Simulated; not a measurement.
# As2Te4Ga, PBE: a self-consistent calculation at fixed positions

Program: an electronic-structure code (development build), plane waves with its own PAW datasets. The cell is a known structure type with other elements put in, at an estimated volume. It was generated, and needn't be a real material.

## Input

Lengths are in Å, energies in eV and positions fractional. Keys for the starting density, mixing and convergence are left out.

```yaml
crystal:
  lattice:
    - [4.106481, 0.0, 0.0]
    - [-2.05324, 3.556317, 0.0]
    - [-2.05324, 1.185439, 13.243639]
  atoms:
    - { symbol: As, position: [0.432, 0.568, 0.296] }
    - { symbol: As, position: [0.568, 0.432, 0.704] }
    - { symbol: Te, position: [0.146, 0.854, 0.438] }
    - { symbol: Te, position: [0.854, 0.146, 0.562] }
    - { symbol: Ga, position: [0.0, 0.0, 0.0] }
    - { symbol: Te, position: [0.284, 0.716, 0.852] }
    - { symbol: Te, position: [0.716, 0.284, 0.148] }
kpoints:
  mp_grid: { grid: [5, 5, 2], shift: [0.0, 0.0, 0.0] }
magnetization:
  spin_polarized: false
scf:
  occupations: { method: fermi_dirac }
  lower_state_search: "off"
hamiltonian:
  pseudopotentials: { kind: paw }
  xc: pbe
basis:
  ecutwfc: 420
```

## Result

- Free energy: -41414.1743 eV per cell, -5916.3106 eV per atom (its zero depends on the PAW datasets)
- Energy extrapolated to zero smearing: -41414.1244 eV per cell
- Valence electrons: 107
- k-points at the start of the run: 18
- Spin: not polarised

Electrons near each atom are the smooth valence density's integral over a sphere (radii in Å: As 1.40, Te 1.40, Ga 1.40). The spheres may overlap, only waves up to 11 Å⁻¹ are summed, and the values aren't ionic charges.

| Atom | Electrons |
|---|---|
| As 1 | 13.65 |
| As 2 | 13.65 |
| Te 3 | 14.11 |
| Te 4 | 14.11 |
| Ga 5 | 11.64 |
| Te 6 | 14.01 |
| Te 7 | 14.01 |

Long-wave Fourier components of the smooth valence density, as its integral over the cell times exp(-iG·r), in electrons:

| h k l | d, Å | Re | Im |
|---|---|---|---|
| 0 0 1 | 13.244 | -5.74 | 0.00 |
| 0 0 2 | 6.622 | 0.97 | 0.00 |
| 0 0 3 | 4.415 | -3.07 | 0.00 |
| 1 -1 -1 | 3.542 | -1.81 | 0.00 |
| 1 0 0 | 3.542 | -1.81 | 0.00 |
| 0 1 0 | 3.542 | -1.81 | 0.00 |
| 0 1 1 | 3.501 | -0.62 | 0.00 |
| 1 0 -1 | 3.501 | -0.62 | 0.00 |
| 1 -1 0 | 3.501 | -0.62 | 0.00 |
| 1 0 1 | 3.348 | 2.38 | 0.00 |
| 1 -1 -2 | 3.348 | 2.38 | 0.00 |
| 0 1 -1 | 3.348 | 2.38 | 0.00 |
| 0 0 4 | 3.311 | 1.15 | 0.00 |
| 0 1 2 | 3.246 | 0.60 | 0.00 |

This state isn't known to be the ground state.
